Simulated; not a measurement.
# BaIrO3, a composed functional: a self-consistent calculation at fixed positions

Program: an electronic-structure code (development build), plane waves with its own PAW datasets. The cell is strained, with displaced atoms. It was generated, and needn't be a real material.

## Input

Lengths are in Å, energies in eV and positions fractional. Keys for the starting density, mixing and convergence are left out.

```yaml
crystal:
  lattice:
    - [4.030065, -0.035645, -0.007262]
    - [-0.035645, 4.056235, -0.014854]
    - [-0.007262, -0.014854, 4.030808]
  atoms:
    - { symbol: Ba, position: [0.45741, 0.485509, 0.47626] }
    - { symbol: Ir, position: [0.993129, 0.979146, 0.988494] }
    - { symbol: O, position: [0.977975, 0.47284, 0.029277] }
    - { symbol: O, position: [0.512887, 0.990671, 0.99658] }
    - { symbol: O, position: [0.04039, 0.009589, 0.445297] }
kpoints:
  mp_grid: { grid: [5, 5, 5], shift: [0.0, 0.0, 0.5] }
magnetization:
  spin_polarized: false
scf:
  occupations: { method: methfessel_paxton, width: 0.1224 }
  lower_state_search: "off"
hamiltonian:
  pseudopotentials: { kind: paw }
  xc: { exchange: { rpbe: 0.67, slater: 0.33 }, correlation: pbe }
basis:
  ecutwfc: 420
```

## Result

- Free energy: -19389.2473 eV per cell, -3877.8495 eV per atom (its zero depends on the PAW datasets)
- Energy extrapolated to zero smearing: -19389.2477 eV per cell
- Valence electrons: 45
- k-points at the start of the run: 63
- Spin: not polarised

Electrons near each atom are the smooth valence density's integral over a sphere (radii in Å: Ba 1.40, Ir 1.40, O 0.95). The spheres may overlap, only waves up to 11 Å⁻¹ are summed, and the values aren't ionic charges.

| Atom | Electrons |
|---|---|
| Ba 1 | 7.45 |
| Ir 2 | 16.47 |
| O 3 | 5.69 |
| O 4 | 5.70 |
| O 5 | 5.74 |

Long-wave Fourier components of the smooth valence density, as the integral over the cell of the density times exp(-iG·r), in electrons:

| h k l | d, Å | Re | Im |
|---|---|---|---|
| 0 1 0 | 4.056 | 12.0 | 0.23 |
| 0 0 1 | 4.031 | 12.3 | -2.47 |
| 1 0 0 | 4.030 | 12.0 | -1.06 |
| 1 -1 0 | 2.884 | 8.08 | -0.37 |
| 0 1 -1 | 2.870 | 8.73 | 0.71 |
| 1 0 -1 | 2.855 | 8.60 | 4.36 |
| 0 1 1 | 2.848 | 7.92 | 1.83 |
| 1 0 1 | 2.845 | 7.74 | 2.02 |
| 1 1 0 | 2.834 | 7.62 | 0.12 |
| 1 -1 1 | 2.348 | -5.16 | -0.04 |
| 1 -1 -1 | 2.343 | -4.89 | 0.66 |
| 1 1 -1 | 2.327 | -4.16 | 1.04 |
| 1 1 1 | 2.310 | -5.26 | 0.40 |
| 0 2 0 | 2.028 | 15.5 | 2.70 |

This state isn't known to be the ground state.
